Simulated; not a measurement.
# O2PtCr, a composed functional: a self-consistent calculation at fixed positions

Program: an electronic-structure code (development build), plane waves with its own PAW datasets. The cell is a known structure type with other elements put in, at an estimated volume. It was generated, and needn't be a real material.

## Input

Lengths are in Å, energies in eV and positions fractional. Keys for the starting density, mixing and convergence are left out.

```yaml
crystal:
  lattice:
    - [1.412032, 2.445711, 0.0]
    - [-1.412032, 2.445711, 0.0]
    - [0.0, -1.630471, 5.83154]
  atoms:
    - { symbol: O, position: [0.125, 0.125, 0.375] }
    - { symbol: O, position: [0.875, 0.875, 0.625] }
    - { symbol: Pt, position: [0.0, 0.0, 0.0] }
    - { symbol: Cr, position: [0.5, 0.5, 0.5] }
kpoints:
  mp_grid: { grid: [5, 5, 2], shift: [0, 0, 0] }
magnetization:
  spin_polarized: false
scf:
  occupations: { method: fermi_dirac }
hamiltonian:
  pseudopotentials: { kind: paw }
  xc: { preset: r2scan0, exx: 0.332 }
basis:
  ecutwfc: 500
```

## Result

The hybrid ran on the mesh above. Its free energy and density were then corrected to a 7×7×3 mesh, by adding the change that an r2SCAN run showed between the two meshes.

- Free energy: -17044.3959 eV per cell, -4261.0990 eV per atom (its zero depends on the PAW datasets)
- Valence electrons: 44
- k-points at the start of the run: 18
- Spin: not polarised

Electrons near each atom are the smooth valence density's integral over a sphere (radii in Å: O 0.95, Pt 1.40, Cr 1.40). The spheres may overlap, only waves up to 11 Å⁻¹ are summed, and the values aren't ionic charges.

| Atom | Electrons |
|---|---|
| O 1 | 6.05 |
| O 2 | 6.05 |
| Pt 3 | 16.94 |
| Cr 4 | 16.48 |

Long-wave Fourier components of the smooth valence density, as its integral over the cell times exp(-iG·r), in electrons:

| h k l | d, Å | Re | Im |
|---|---|---|---|
| 0 0 1 | 5.832 | -4.48 | 0.00 |
| 0 0 2 | 2.916 | 20.0 | 0.00 |
| 0 1 0 | 2.422 | 5.99 | 0.00 |
| 1 1 -1 | 2.422 | 5.87 | 0.00 |
| 1 0 0 | 2.422 | 5.99 | 0.00 |
| 0 1 -1 | 2.355 | 15.8 | 0.00 |
| 1 1 0 | 2.355 | 15.7 | 0.00 |
| 1 0 -1 | 2.355 | 15.8 | 0.00 |
| 0 1 1 | 2.135 | 7.43 | 0.00 |
| 1 1 -2 | 2.135 | 7.57 | 0.00 |
| 1 0 1 | 2.135 | 7.43 | 0.00 |
| 0 1 -2 | 2.005 | -4.59 | 0.00 |
| 1 1 1 | 2.005 | -4.45 | 0.00 |
| 1 0 -2 | 2.005 | -4.59 | 0.00 |

This state isn't known to be the ground state.
